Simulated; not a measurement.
# Ti6C4Al2, PBE: a self-consistent calculation at fixed positions

Program: an electronic-structure code (development build), plane waves with its own PAW datasets. The cell is disordered. It was generated, and needn't be a real material.

## Input

Lengths are in Å, energies in eV and positions fractional. Keys for the starting density, mixing and convergence are left out.

```yaml
crystal:
  lattice:
    - [5.296282, -0.341403, -0.095887]
    - [0.155506, 5.137152, 1.11924]
    - [-0.203445, -1.073699, 5.838962]
  atoms:
    - { symbol: Ti, position: [0.366005, 0.693159, 0.196904] }
    - { symbol: Ti, position: [0.521742, 0.044062, 0.870099] }
    - { symbol: C, position: [0.122396, 0.848307, 0.473156] }
    - { symbol: C, position: [0.174499, 0.389855, 0.425284] }
    - { symbol: C, position: [0.198121, 0.073406, 0.122127] }
    - { symbol: C, position: [0.806305, 0.82407, 0.571741] }
    - { symbol: Ti, position: [0.869759, 0.770476, 0.172648] }
    - { symbol: Ti, position: [0.020093, 0.128779, 0.767051] }
    - { symbol: Ti, position: [0.672673, 0.411936, 0.472886] }
    - { symbol: Ti, position: [0.276525, 0.592503, 0.748294] }
    - { symbol: Al, position: [0.868758, 0.238085, 0.148475] }
    - { symbol: Al, position: [0.718645, 0.490104, 0.871244] }
kpoints:
  mp_grid: { grid: [4, 4, 3], shift: [0.5, 0.5, 0.0] }
magnetization:
  spin_polarized: false
scf:
  occupations: { method: fermi_dirac }
  lower_state_search: "off"
hamiltonian:
  pseudopotentials: { kind: paw }
  xc: pbe
basis:
  ecutwfc: 420
```

## Result

- Free energy: -17068.0589 eV per cell, -1422.3382 eV per atom (its zero depends on the PAW datasets)
- Energy extrapolated to zero smearing: -17067.8842 eV per cell
- Valence electrons: 94
- k-points at the start of the run: 24
- Spin: not polarised

Electrons near each atom are the smooth valence density's integral over a sphere (radii in Å: Ti 1.40, C 1.06, Al 1.40). The spheres may overlap, only waves up to 11 Å⁻¹ are summed, and the values aren't ionic charges.

| Atom | Electrons |
|---|---|
| Ti 1 | 11.07 |
| Ti 2 | 11.03 |
| C 3 | 3.56 |
| C 4 | 3.41 |
| C 5 | 3.60 |
| C 6 | 3.52 |
| Ti 7 | 11.27 |
| Ti 8 | 11.15 |
| Ti 9 | 11.03 |
| Ti 10 | 11.06 |
| Al 11 | 2.90 |
| Al 12 | 2.80 |

Long-wave Fourier components of the smooth valence density, as its integral over the cell times exp(-iG·r), in electrons:

| h k l | d, Å | Re | Im |
|---|---|---|---|
| 0 0 1 | 5.933 | 1.68 | 4.26 |
| 1 0 0 | 5.300 | 0.90 | -3.22 |
| 0 1 0 | 5.254 | -0.36 | 9.64 |
| 1 0 -1 | 4.032 | -8.19 | -4.47 |
| 0 1 1 | 3.994 | 28.6 | 10.6 |
| 1 0 1 | 3.878 | 1.54 | -4.90 |
| 0 1 -1 | 3.876 | -0.87 | -2.28 |
| 1 -1 0 | 3.800 | 1.56 | 4.08 |
| 1 1 0 | 3.666 | 11.7 | 1.02 |
| 1 -1 -1 | 3.275 | 6.17 | 10.7 |
| 1 -1 1 | 3.130 | -13.2 | 1.27 |
| 1 1 -1 | 3.127 | -7.66 | 0.58 |
| 1 1 1 | 3.110 | -10.9 | 2.75 |
| 0 0 2 | 2.966 | -12.9 | -1.02 |

This state isn't known to be the ground state.
